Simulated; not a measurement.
# FeZn3, HSE06: a self-consistent calculation at fixed positions

Program: an electronic-structure code (development build), plane waves with its own PAW datasets. The cell is a known structure type with other elements put in, then strained and with its atoms displaced. It was generated, and needn't be a real material.

## Input

Lengths are in Å, energies in eV and positions fractional. Keys for the starting density, mixing and convergence are left out.

```yaml
crystal:
  lattice:
    - [3.921323, 0.045357, -0.057142]
    - [0.045357, 3.855649, -0.014111]
    - [-0.057142, -0.014111, 3.911956]
  atoms:
    - { symbol: Fe, position: [0.999424, 0.997649, 0.97733], spin: 4.0 }
    - { symbol: Zn, position: [0.018266, 0.492257, 0.507117], spin: 0.0 }
    - { symbol: Zn, position: [0.487142, 0.006981, 0.477989], spin: 0.0 }
    - { symbol: Zn, position: [0.477628, 0.50087, 0.995384], spin: 0.0 }
kpoints:
  mp_grid: { grid: [5, 5, 5], shift: [0, 0, 0] }
magnetization:
  spin_polarized: true
scf:
  occupations: { method: fermi_dirac, width: 0.0334 }
hamiltonian:
  pseudopotentials: { kind: paw }
  xc: hse06
basis:
  ecutwfc: 420
```

## Result

- Free energy: -14435.7356 eV per cell, -3608.9339 eV per atom (its zero depends on the PAW datasets)
- Energy extrapolated to zero smearing: -14435.7345 eV per cell
- Valence electrons: 52
- k-points at the start of the run: 63
- Spin: collinear
- Total spin moment of the cell: about 3.0 μB

Electrons near each atom are the smooth valence density's integral over a sphere (radii in Å: Fe 1.40, Zn 1.40). The spheres may overlap, only waves up to 11 Å⁻¹ are summed, and the values aren't ionic charges. The spin moments are the program's own, from other spheres that don't overlap.

| Atom | Electrons | Spin moment, μB |
|---|---|---|
| Fe 1 | 15.30 | 3.12 |
| Zn 2 | 11.37 | -0.03 |
| Zn 3 | 11.36 | -0.02 |
| Zn 4 | 11.37 | -0.03 |

Long-wave Fourier components of the smooth valence density, as its integral over the cell times exp(-iG·r), in electrons:

| h k l | d, Å | Re | Im |
|---|---|---|---|
| 1 0 0 | 3.919 | 3.41 | -3.19 |
| 0 0 1 | 3.911 | 3.32 | 1.23 |
| 0 1 0 | 3.855 | 3.33 | -0.64 |
| 1 0 -1 | 2.809 | 2.74 | -2.34 |
| 1 1 0 | 2.781 | 2.70 | 1.53 |
| 0 1 -1 | 2.755 | 2.76 | 1.12 |
| 0 1 1 | 2.736 | 2.64 | 0.77 |
| 1 0 1 | 2.729 | 2.64 | 3.23 |
| 1 -1 0 | 2.717 | 2.82 | 1.35 |
| 1 1 -1 | 2.294 | 30.6 | -1.29 |
| 1 -1 -1 | 2.248 | 30.1 | -1.53 |
| 1 1 1 | 2.239 | 29.8 | 3.06 |
| 1 -1 1 | 2.215 | 29.4 | 2.78 |
| 2 0 0 | 1.960 | 26.6 | 1.38 |

This state isn't known to be the ground state.
